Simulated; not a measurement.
# BaO2, PBE with spin-orbit coupling: a self-consistent calculation at fixed positions

Program: an electronic-structure code (development build), plane waves with its own PAW datasets. The cell is a known structure type with other elements put in, at an estimated volume. It was generated, and needn't be a real material.

## Input

Lengths are in Å, energies in eV and positions fractional. Keys for the starting density, mixing and convergence are left out.

```yaml
crystal:
  lattice:
    - [0.0, 3.031912, 3.031912]
    - [3.031912, 0.0, 3.031912]
    - [3.031912, 3.031912, 0.0]
  atoms:
    - { symbol: Ba, position: [0.0, 0.0, 0.0] }
    - { symbol: O, position: [0.25, 0.25, 0.25] }
    - { symbol: O, position: [0.75, 0.75, 0.75] }
kpoints:
  mp_grid: { grid: [5, 5, 5], shift: [0.0, 0.0, 0.0] }
magnetization:
  noncollinear: true
  spin_orbit: true
scf:
  occupations: { method: cold, width: 0.1189 }
hamiltonian:
  pseudopotentials: { kind: paw_fr }
  xc: pbe
basis:
  ecutwfc: 420
```

## Result

- Free energy: -7087.4091 eV per cell, -2362.4697 eV per atom (its zero depends on the PAW datasets)
- Energy extrapolated to zero smearing: -7087.4082 eV per cell
- Valence electrons: 22
- k-points at the start of the run: 10
- Spin: spinor wavefunctions, with every site's spin moment under 0.01 μB

Electrons near each atom are the smooth valence density's integral over a sphere (radii in Å: Ba 1.40, O 0.95). The spheres may overlap, only waves up to 11 Å⁻¹ are summed, and the values aren't ionic charges.

| Atom | Electrons |
|---|---|
| Ba 1 | 7.43 |
| O 2 | 5.40 |
| O 3 | 5.40 |

Long-wave Fourier components of the smooth valence density, as the integral over the cell of the density times exp(-iG·r), in electrons:

| h k l | d, Å | Re | Im |
|---|---|---|---|
| 0 0 1 | 3.501 | 4.48 | 0.00 |
| 0 1 0 | 3.501 | 4.48 | 0.00 |
| 1 0 0 | 3.501 | 4.48 | 0.00 |
| 1 1 1 | 3.501 | 4.48 | 0.00 |
| 0 1 1 | 3.032 | -5.41 | 0.00 |
| 1 0 1 | 3.032 | -5.41 | 0.00 |
| 1 1 0 | 3.032 | -5.41 | 0.00 |
| 1 2 1 | 2.144 | 7.79 | 0.00 |
| 2 1 1 | 2.144 | 7.79 | 0.00 |
| 0 1 -1 | 2.144 | 7.79 | 0.00 |
| 1 0 -1 | 2.144 | 7.79 | 0.00 |
| 1 1 2 | 2.144 | 7.79 | 0.00 |
| 1 -1 0 | 2.144 | 7.79 | 0.00 |
| 0 1 2 | 1.828 | 0.51 | 0.00 |

A later search on this cell and these settings reached a state 152 meV per atom lower, so the state above isn't the ground state.
